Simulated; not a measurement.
# Cs2Cu4Br6, a composed functional: a self-consistent calculation at fixed positions

Program: an electronic-structure code (development build), plane waves with its own PAW datasets. The cell is disordered. It was generated, and needn't be a real material.

## Input

Lengths are in Å, energies in eV and positions fractional. Keys for the starting density, mixing and convergence are left out.

```yaml
crystal:
  lattice:
    - [6.91779, -0.86245, 0.381448]
    - [1.255979, 6.561371, -0.425492]
    - [0.563118, -0.389185, 8.593961]
  atoms:
    - { symbol: Cs, position: [0.236702, 0.484566, 0.226851] }
    - { symbol: Cs, position: [0.669267, 0.434651, 0.707972] }
    - { symbol: Cu, position: [0.170815, 0.560627, 0.659218] }
    - { symbol: Cu, position: [0.730875, 0.173316, 0.060215] }
    - { symbol: Cu, position: [0.96911, 0.962023, 0.703805] }
    - { symbol: Cu, position: [0.441677, 0.975116, 0.262305] }
    - { symbol: Br, position: [0.046452, 0.994208, 0.198356] }
    - { symbol: Br, position: [0.45321, 0.905009, 0.925013] }
    - { symbol: Br, position: [0.3812, 0.908997, 0.594495] }
    - { symbol: Br, position: [0.752139, 0.971154, 0.446132] }
    - { symbol: Br, position: [0.220456, 0.225989, 0.842468] }
    - { symbol: Br, position: [0.955617, 0.717031, 0.959722] }
kpoints:
  mp_grid: { grid: [3, 3, 2], shift: [0.0, 0.0, 0.0] }
magnetization:
  spin_polarized: false
scf:
  occupations: { method: methfessel_paxton, width: 0.0793 }
  lower_state_search: "off"
hamiltonian:
  pseudopotentials: { kind: paw }
  xc: { exchange: r2scan, correlation: pbe }
total_charge: -2
basis:
  ecutwfc: 500
```

## Result

- Free energy: -54637.1635 eV per cell, -4553.0970 eV per atom (its zero depends on the PAW datasets)
- Energy extrapolated to zero smearing: -54637.1648 eV per cell
- Valence electrons: 138
- k-points at the start of the run: 10
- Spin: not polarised

Electrons near each atom are the smooth valence density's integral over a sphere (radii in Å: Cs 1.40, Cu 1.40, Br 1.40). The spheres may overlap, only waves up to 11 Å⁻¹ are summed, and the values aren't ionic charges.

| Atom | Electrons |
|---|---|
| Cs 1 | 6.73 |
| Cs 2 | 6.74 |
| Cu 3 | 18.05 |
| Cu 4 | 18.06 |
| Cu 5 | 17.99 |
| Cu 6 | 18.01 |
| Br 7 | 6.20 |
| Br 8 | 6.14 |
| Br 9 | 6.11 |
| Br 10 | 6.15 |
| Br 11 | 6.14 |
| Br 12 | 6.15 |

Long-wave Fourier components of the smooth valence density, as its integral over the cell times exp(-iG·r), in electrons:

| h k l | d, Å | Re | Im |
|---|---|---|---|
| 0 0 1 | 8.507 | 5.88 | 12.9 |
| 1 0 0 | 6.908 | 7.03 | -7.54 |
| 0 1 0 | 6.645 | 34.9 | 2.16 |
| 1 0 1 | 5.745 | 2.43 | 45.5 |
| 0 1 -1 | 5.523 | 16.9 | 1.94 |
| 1 0 -1 | 5.048 | -9.48 | -13.2 |
| 0 1 1 | 4.991 | -3.33 | -35.4 |
| 1 1 0 | 4.977 | 8.60 | 25.1 |
| 1 -1 0 | 4.621 | -26.4 | 11.5 |
| 1 -1 1 | 4.365 | -6.66 | 17.1 |
| 1 1 1 | 4.328 | -7.33 | 15.2 |
| 1 1 -1 | 4.265 | 17.9 | -17.5 |
| 0 0 2 | 4.254 | -27.2 | -30.7 |
| 1 0 2 | 3.856 | -5.26 | 10.9 |

This state isn't known to be the ground state.
